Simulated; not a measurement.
# Cd2Br2, r2SCAN: a self-consistent calculation at fixed positions

Program: an electronic-structure code (development build), plane waves with its own PAW datasets. The cell is a known structure type with other elements put in, at an estimated volume. It was generated, and needn't be a real material.

## Input

Lengths are in Å, energies in eV and positions fractional. Keys for the starting density, mixing and convergence are left out.

```yaml
crystal:
  lattice:
    - [3.354809, 0.0, 0.0]
    - [0.0, 4.35115, 0.0]
    - [0.0, 0.0, 7.39653]
  atoms:
    - { symbol: Cd, position: [0.25, 0.75, 0.4527] }
    - { symbol: Cd, position: [0.75, 0.25, 0.5473] }
    - { symbol: Br, position: [0.25, 0.25, 0.2213] }
    - { symbol: Br, position: [0.75, 0.75, 0.7787] }
kpoints:
  mp_grid: { grid: [5, 4, 3], shift: [0.5, 0.5, 0.5] }
magnetization:
  spin_polarized: false
scf:
  occupations: { method: fermi_dirac }
  lower_state_search: "off"
hamiltonian:
  pseudopotentials: { kind: paw }
  xc: r2scan
basis:
  ecutwfc: 500
```

## Result

- Free energy: -22122.3867 eV per cell, -5530.5967 eV per atom (its zero depends on the PAW datasets)
- Energy extrapolated to zero smearing: -22122.3587 eV per cell
- Valence electrons: 54
- k-points at the start of the run: 12
- Spin: not polarised

Electrons near each atom are the smooth valence density's integral over a sphere (radii in Å: Cd 1.40, Br 1.40). The spheres may overlap, only waves up to 11 Å⁻¹ are summed, and the values aren't ionic charges.

| Atom | Electrons |
|---|---|
| Cd 1 | 18.78 |
| Cd 2 | 18.78 |
| Br 3 | 6.12 |
| Br 4 | 6.12 |

Long-wave Fourier components of the smooth valence density, as its integral over the cell times exp(-iG·r), in electrons:

| h k l | d, Å | Re | Im |
|---|---|---|---|
| 0 0 1 | 7.396 | -33.1 | 0.00 |
| 0 1 1 | 3.750 | 0.94 | 0.00 |
| 0 1 -1 | 3.750 | -0.94 | 0.00 |
| 0 0 2 | 3.698 | 17.8 | 0.00 |
| 1 0 1 | 3.055 | -13.7 | 0.00 |
| 1 0 -1 | 3.055 | 13.7 | 0.00 |
| 0 1 2 | 2.818 | -16.1 | 0.00 |
| 0 1 -2 | 2.818 | 16.1 | 0.00 |
| 1 1 0 | 2.657 | 20.2 | 0.00 |
| 1 -1 0 | 2.657 | -20.2 | 0.00 |
| 1 1 1 | 2.500 | -23.0 | 0.00 |
| 1 1 -1 | 2.500 | -23.0 | 0.00 |
| 1 -1 1 | 2.500 | 23.0 | 0.00 |
| 1 -1 -1 | 2.500 | 23.0 | 0.00 |

This state isn't known to be the ground state.
